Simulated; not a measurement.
# Zn4As2O10, PBE: a self-consistent calculation at fixed positions

Program: an electronic-structure code (development build), plane waves with its own PAW datasets. The cell is strained, with displaced atoms. It was generated, and needn't be a real material.

## Input

Lengths are in Å, energies in eV and positions fractional. Keys for the starting density, mixing and convergence are left out.

```yaml
crystal:
  lattice:
    - [5.816964, 0.10147, -0.012559]
    - [1.642751, 6.615142, -0.054567]
    - [-0.262617, -1.47766, 5.502183]
  atoms:
    - { symbol: Zn, position: [0.769627, 0.472565, 0.399896] }
    - { symbol: Zn, position: [0.2743, 0.502769, 0.614702] }
    - { symbol: Zn, position: [0.253485, 0.181309, 0.026566] }
    - { symbol: Zn, position: [0.713766, 0.82203, 0.950069] }
    - { symbol: As, position: [0.734739, 0.283602, 0.792778] }
    - { symbol: As, position: [0.245778, 0.739092, 0.158312] }
    - { symbol: O, position: [0.018428, 0.151408, 0.776877] }
    - { symbol: O, position: [0.982362, 0.885277, 0.259404] }
    - { symbol: O, position: [0.580288, 0.126019, 0.923499] }
    - { symbol: O, position: [0.398041, 0.88879, 0.059895] }
    - { symbol: O, position: [0.604456, 0.328917, 0.56078] }
    - { symbol: O, position: [0.410418, 0.678618, 0.426179] }
    - { symbol: O, position: [0.270059, 0.50245, 0.9933] }
    - { symbol: O, position: [0.747406, 0.493572, 0.038522] }
    - { symbol: O, position: [0.091804, 0.297676, 0.334546] }
    - { symbol: O, position: [0.906154, 0.712119, 0.652558] }
kpoints:
  mp_grid: { grid: [3, 3, 4], shift: [0.0, 0.5, 0.5] }
magnetization:
  spin_polarized: false
scf:
  occupations: { method: fermi_dirac }
  lower_state_search: "off"
hamiltonian:
  pseudopotentials: { kind: paw }
  xc: pbe
basis:
  ecutwfc: 420
```

## Result

- Free energy: -28652.9158 eV per cell, -1790.8072 eV per atom (its zero depends on the PAW datasets)
- Energy extrapolated to zero smearing: -28652.7334 eV per cell
- Valence electrons: 138
- k-points at the start of the run: 18
- Spin: not polarised

Electrons near each atom are the smooth valence density's integral over a sphere (radii in Å: Zn 1.40, As 1.40, O 0.95). The spheres may overlap, only waves up to 11 Å⁻¹ are summed, and the values aren't ionic charges.

| Atom | Electrons |
|---|---|
| Zn 1 | 11.60 |
| Zn 2 | 11.30 |
| Zn 3 | 11.90 |
| Zn 4 | 11.59 |
| As 5 | 16.88 |
| As 6 | 16.80 |
| O 7 | 5.78 |
| O 8 | 5.72 |
| O 9 | 5.68 |
| O 10 | 5.82 |
| O 11 | 6.00 |
| O 12 | 5.64 |
| O 13 | 5.85 |
| O 14 | 5.71 |
| O 15 | 5.54 |
| O 16 | 5.46 |

Long-wave Fourier components of the smooth valence density, as its integral over the cell times exp(-iG·r), in electrons:

| h k l | d, Å | Re | Im |
|---|---|---|---|
| 0 1 0 | 6.348 | -19.3 | -2.62 |
| 1 0 0 | 5.620 | -2.51 | -0.46 |
| 0 0 1 | 5.490 | 19.7 | 2.47 |
| 1 1 0 | 4.864 | 13.5 | -3.51 |
| 0 1 -1 | 4.838 | 3.19 | 3.71 |
| 1 1 -1 | 4.037 | 0.89 | -1.35 |
| 1 0 1 | 3.964 | -27.0 | -9.72 |
| 1 0 -1 | 3.892 | 12.6 | -1.79 |
| 1 -1 0 | 3.761 | -7.64 | -0.88 |
| 0 1 1 | 3.695 | 43.4 | 1.35 |
| 1 -1 1 | 3.382 | -6.06 | 2.75 |
| 1 1 1 | 3.342 | -28.7 | -2.03 |
| 0 2 0 | 3.174 | -17.6 | 6.73 |
| 0 2 -1 | 3.133 | -19.9 | 0.35 |

This state isn't known to be the ground state.
